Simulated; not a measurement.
# P7SeSi4, a composed functional: a self-consistent calculation at fixed positions

Program: an electronic-structure code (development build), plane waves with its own PAW datasets. The cell is a crystal's, with a point defect. It was generated, and needn't be a real material.

## Input

Lengths are in Å, energies in eV and positions fractional. Keys for the starting density, mixing and convergence are left out.

```yaml
crystal:
  lattice:
    - [5.948184, -0.180343, 0.054054]
    - [-0.180343, 6.016904, 0.306182]
    - [0.054054, 0.306182, 5.987782]
  atoms:
    - { symbol: P, position: [0.378034, 0.383448, 0.397642] }
    - { symbol: Se, position: [0.140839, 0.607245, 0.905772] }
    - { symbol: P, position: [0.901484, 0.127306, 0.613208] }
    - { symbol: P, position: [0.629147, 0.88944, 0.125082] }
    - { symbol: P, position: [0.601122, 0.604562, 0.606486] }
    - { symbol: P, position: [0.875093, 0.41249, 0.120923] }
    - { symbol: P, position: [0.104391, 0.884787, 0.391527] }
    - { symbol: P, position: [0.428192, 0.099223, 0.903613] }
    - { symbol: Si, position: [0.009368, 0.002211, 0.001719] }
    - { symbol: Si, position: [0.513831, 0.001129, 0.502474] }
    - { symbol: Si, position: [0.511326, 0.484776, 0.978211] }
    - { symbol: Si, position: [0.982148, 0.490005, 0.492187] }
kpoints:
  mp_grid: { grid: [3, 3, 3], shift: [0.0, 0.5, 0.0] }
magnetization:
  spin_polarized: false
scf:
  occupations: { method: fermi_dirac, width: 0.1145 }
  lower_state_search: "off"
hamiltonian:
  pseudopotentials: { kind: paw }
  xc: { exchange: r2scan, correlation: pbe }
basis:
  ecutwfc: 500
```

## Result

- Free energy: -13347.6910 eV per cell, -1112.3076 eV per atom (its zero depends on the PAW datasets)
- Energy extrapolated to zero smearing: -13347.6335 eV per cell
- Valence electrons: 67
- k-points at the start of the run: 14
- Spin: not polarised

Electrons near each atom are the smooth valence density's integral over a sphere (radii in Å: P 1.39, Se 1.40, Si 1.40). The spheres may overlap, only waves up to 11 Å⁻¹ are summed, and the values aren't ionic charges.

| Atom | Electrons |
|---|---|
| P 1 | 4.51 |
| Se 2 | 15.26 |
| P 3 | 4.62 |
| P 4 | 4.68 |
| P 5 | 4.67 |
| P 6 | 4.68 |
| P 7 | 4.48 |
| P 8 | 4.68 |
| Si 9 | 3.23 |
| Si 10 | 3.22 |
| Si 11 | 3.47 |
| Si 12 | 3.43 |

Long-wave Fourier components of the smooth valence density, as its integral over the cell times exp(-iG·r), in electrons:

| h k l | d, Å | Re | Im |
|---|---|---|---|
| 0 1 0 | 5.985 | -8.62 | 6.15 |
| 0 0 1 | 5.963 | 8.48 | 5.17 |
| 1 0 0 | 5.939 | 5.90 | -7.11 |
| 0 1 1 | 4.459 | -9.15 | 1.18 |
| 1 -1 0 | 4.352 | -10.2 | 2.20 |
| 1 0 1 | 4.257 | 9.25 | -3.81 |
| 1 0 -1 | 4.161 | -0.08 | -8.76 |
| 1 1 0 | 4.091 | 0.18 | 10.3 |
| 0 1 -1 | 4.023 | -3.33 | 9.95 |
| 1 -1 -1 | 3.617 | -8.96 | 6.46 |
| 1 1 1 | 3.517 | -7.40 | 10.0 |
| 1 -1 1 | 3.422 | -12.3 | -3.97 |
| 1 1 -1 | 3.246 | 2.78 | 7.53 |
| 0 2 0 | 2.992 | 8.82 | -8.68 |

This state isn't known to be the ground state.
